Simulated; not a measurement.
# Br8Rb4I4Pd2Cu, a composed functional: a self-consistent calculation at fixed positions

Program: an electronic-structure code (development build), plane waves with its own PAW datasets. The cell is a crystal's, with a point defect. It was generated, and needn't be a real material.

## Input

Lengths are in Å, energies in eV and positions fractional. Keys for the starting density, mixing and convergence are left out.

```yaml
crystal:
  lattice:
    - [0.026748, 8.199209, 8.779335]
    - [4.076332, -4.098318, 4.400934]
    - [4.071964, 4.109508, -4.386433]
  atoms:
    - { symbol: Br, position: [0.100211, 0.099111, 0.297904], spin: 0.0 }
    - { symbol: Br, position: [0.600253, 0.608069, 0.815761], spin: 0.0 }
    - { symbol: Br, position: [0.099558, 0.68117, 0.893919], spin: 0.0 }
    - { symbol: Br, position: [0.612349, 0.202713, 0.403291], spin: 0.0 }
    - { symbol: Br, position: [0.39818, 0.39578, 0.187542], spin: 0.0 }
    - { symbol: Br, position: [0.900876, 0.883535, 0.685], spin: 0.0 }
    - { symbol: Br, position: [0.395811, 0.815304, 0.605163], spin: 0.0 }
    - { symbol: Br, position: [0.905565, 0.303291, 0.106629], spin: 0.0 }
    - { symbol: Rb, position: [0.132609, 0.635502, 0.370805], spin: 0.0 }
    - { symbol: Rb, position: [0.626702, 0.11896, 0.868413], spin: 0.0 }
    - { symbol: Rb, position: [0.371974, 0.876166, 0.105662], spin: 0.0 }
    - { symbol: Rb, position: [0.871632, 0.366001, 0.615738], spin: 0.0 }
    - { symbol: I, position: [0.169174, 0.177568, 0.835689], spin: 0.0 }
    - { symbol: I, position: [0.677122, 0.678678, 0.328213], spin: 0.0 }
    - { symbol: I, position: [0.323839, 0.322922, 0.669118], spin: 0.0 }
    - { symbol: I, position: [0.829825, 0.828033, 0.179051], spin: 0.0 }
    - { symbol: Pd, position: [0.994708, 0.002299, 0.995873], spin: 1.0 }
    - { symbol: Pd, position: [0.49382, 0.503498, 0.506429], spin: 1.0 }
    - { symbol: Cu, position: [0.460138, 0.130254, 0.499231], spin: 1.0 }
kpoints:
  mp_grid: { grid: [2, 3, 3], shift: [0.0, 0.0, 0.5] }
magnetization:
  spin_polarized: true
scf:
  occupations: { method: fermi_dirac, width: 0.0569 }
hamiltonian:
  pseudopotentials: { kind: paw }
  xc: { exchange: r2scan, correlation: pbesol }
total_charge: 2
basis:
  ecutwfc: 500
```

## Result

- Free energy: -86333.8646 eV per cell, -4543.8876 eV per atom (its zero depends on the PAW datasets)
- Energy extrapolated to zero smearing: -86333.8113 eV per cell
- Valence electrons: 213
- k-points at the start of the run: 10
- Spin: collinear, with every site's spin moment under 0.01 μB

Electrons near each atom are the smooth valence density's integral over a sphere (radii in Å: Br 1.40, Rb 1.40, I 1.40, Pd 1.40, Cu 1.40). The spheres may overlap, only waves up to 11 Å⁻¹ are summed, and the values aren't ionic charges.

| Atom | Electrons |
|---|---|
| Br 1 | 6.15 |
| Br 2 | 6.13 |
| Br 3 | 6.11 |
| Br 4 | 6.32 |
| Br 5 | 6.13 |
| Br 6 | 6.16 |
| Br 7 | 6.16 |
| Br 8 | 6.24 |
| Rb 9 | 7.44 |
| Rb 10 | 7.44 |
| Rb 11 | 7.44 |
| Rb 12 | 7.43 |
| I 13 | 14.99 |
| I 14 | 15.01 |
| I 15 | 15.19 |
| I 16 | 15.00 |
| Pd 17 | 17.55 |
| Pd 18 | 17.44 |
| Cu 19 | 18.92 |

Long-wave Fourier components of the smooth valence density, as its integral over the cell times exp(-iG·r), in electrons:

| h k l | d, Å | Re | Im |
|---|---|---|---|
| 1 0 0 | 11.985 | -16.2 | -4.82 |
| 0 1 0 | 6.742 | 13.0 | -12.6 |
| 0 0 1 | 6.739 | -17.4 | 0.65 |
| 0 1 -1 | 5.998 | -0.58 | 12.2 |
| 2 0 0 | 5.992 | 25.7 | 10.5 |
| 1 1 0 | 5.984 | -3.76 | 10.2 |
| 1 0 -1 | 5.963 | 27.8 | 4.89 |
| 1 0 1 | 5.789 | 81.4 | 1.45 |
| 1 -1 0 | 5.773 | 56.3 | -12.8 |
| 1 1 -1 | 5.517 | 13.1 | -10.9 |
| 1 -1 1 | 5.223 | 7.92 | 15.2 |
| 2 1 0 | 4.575 | 15.6 | -4.97 |
| 2 0 -1 | 4.557 | -13.2 | -11.5 |
| 2 0 1 | 4.403 | -11.2 | -7.34 |

This state isn't known to be the ground state.
